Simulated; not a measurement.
# Ga3Mg3Nd3Br, a composed functional: a self-consistent calculation at fixed positions

Program: an electronic-structure code (development build), plane waves with its own PAW datasets. The cell is a crystal's, with a point defect. It was generated, and needn't be a real material.

## Input

Lengths are in Å, energies in eV and positions fractional. Keys for the starting density, mixing and convergence are left out.

```yaml
crystal:
  lattice:
    - [3.894391, 6.738749, 0.000968]
    - [-3.890841, 6.7367, 0.006918]
    - [-0.003605, 0.002759, 4.701401]
  atoms:
    - { symbol: Ga, position: [0.662445, 0.658264, 0.529722] }
    - { symbol: Ga, position: [0.34261, 0.332571, 0.518421] }
    - { symbol: Mg, position: [0.757636, 0.254984, 0.517708] }
    - { symbol: Mg, position: [0.233911, 0.003257, 0.500761] }
    - { symbol: Mg, position: [0.978669, 0.756232, 0.487083] }
    - { symbol: Ga, position: [0.013885, 0.987947, 0.002471] }
    - { symbol: Nd, position: [0.420288, 0.585735, 0.977009] }
    - { symbol: Nd, position: [0.58538, 0.9965, 0.98139] }
    - { symbol: Nd, position: [0.006887, 0.380475, 0.996304] }
    - { symbol: Br, position: [0.258678, 0.986886, 0.019383] }
kpoints:
  mp_grid: { grid: [3, 3, 4], shift: [0.0, 0.0, 0.5] }
magnetization:
  spin_polarized: false
scf:
  occupations: { method: fermi_dirac }
  lower_state_search: "off"
hamiltonian:
  pseudopotentials: { kind: paw }
  xc: { exchange: { rpw86: 0.36, b88: 0.64 }, correlation: lyp }
total_charge: -1
basis:
  ecutwfc: 420
```

## Result

- Free energy: -42064.5677 eV per cell, -4206.4568 eV per atom (its zero depends on the PAW datasets)
- Energy extrapolated to zero smearing: -42063.7841 eV per cell
- Valence electrons: 119
- k-points at the start of the run: 18
- Spin: not polarised

Electrons near each atom are the smooth valence density's integral over a sphere (radii in Å: Ga 1.40, Mg 1.40, Nd 1.40, Br 1.40). The spheres may overlap, only waves up to 11 Å⁻¹ are summed, and the values aren't ionic charges.

| Atom | Electrons |
|---|---|
| Ga 1 | 12.05 |
| Ga 2 | 12.00 |
| Mg 3 | 8.93 |
| Mg 4 | 9.34 |
| Mg 5 | 8.89 |
| Ga 6 | 12.86 |
| Nd 7 | 11.63 |
| Nd 8 | 11.66 |
| Nd 9 | 11.63 |
| Br 10 | 7.18 |

Long-wave Fourier components of the smooth valence density, as its integral over the cell times exp(-iG·r), in electrons:

| h k l | d, Å | Re | Im |
|---|---|---|---|
| 1 0 0 | 6.743 | 0.43 | -5.48 |
| 0 1 0 | 6.739 | 7.42 | -0.93 |
| 1 1 0 | 6.738 | 3.05 | -9.10 |
| 0 0 1 | 4.701 | -1.80 | 5.75 |
| 1 -1 0 | 3.893 | 15.9 | -3.83 |
| 2 1 0 | 3.892 | 8.42 | -3.45 |
| 1 2 0 | 3.890 | 9.28 | -1.23 |
| 0 1 1 | 3.859 | 12.4 | -2.18 |
| 1 0 -1 | 3.858 | 7.63 | -1.93 |
| 1 1 1 | 3.858 | 6.88 | -5.51 |
| 1 0 1 | 3.855 | 4.01 | -10.2 |
| 1 1 -1 | 3.853 | 5.65 | -4.74 |
| 0 1 -1 | 3.852 | 11.4 | 2.86 |
| 2 0 0 | 3.371 | 5.51 | -0.69 |

This state isn't known to be the ground state.
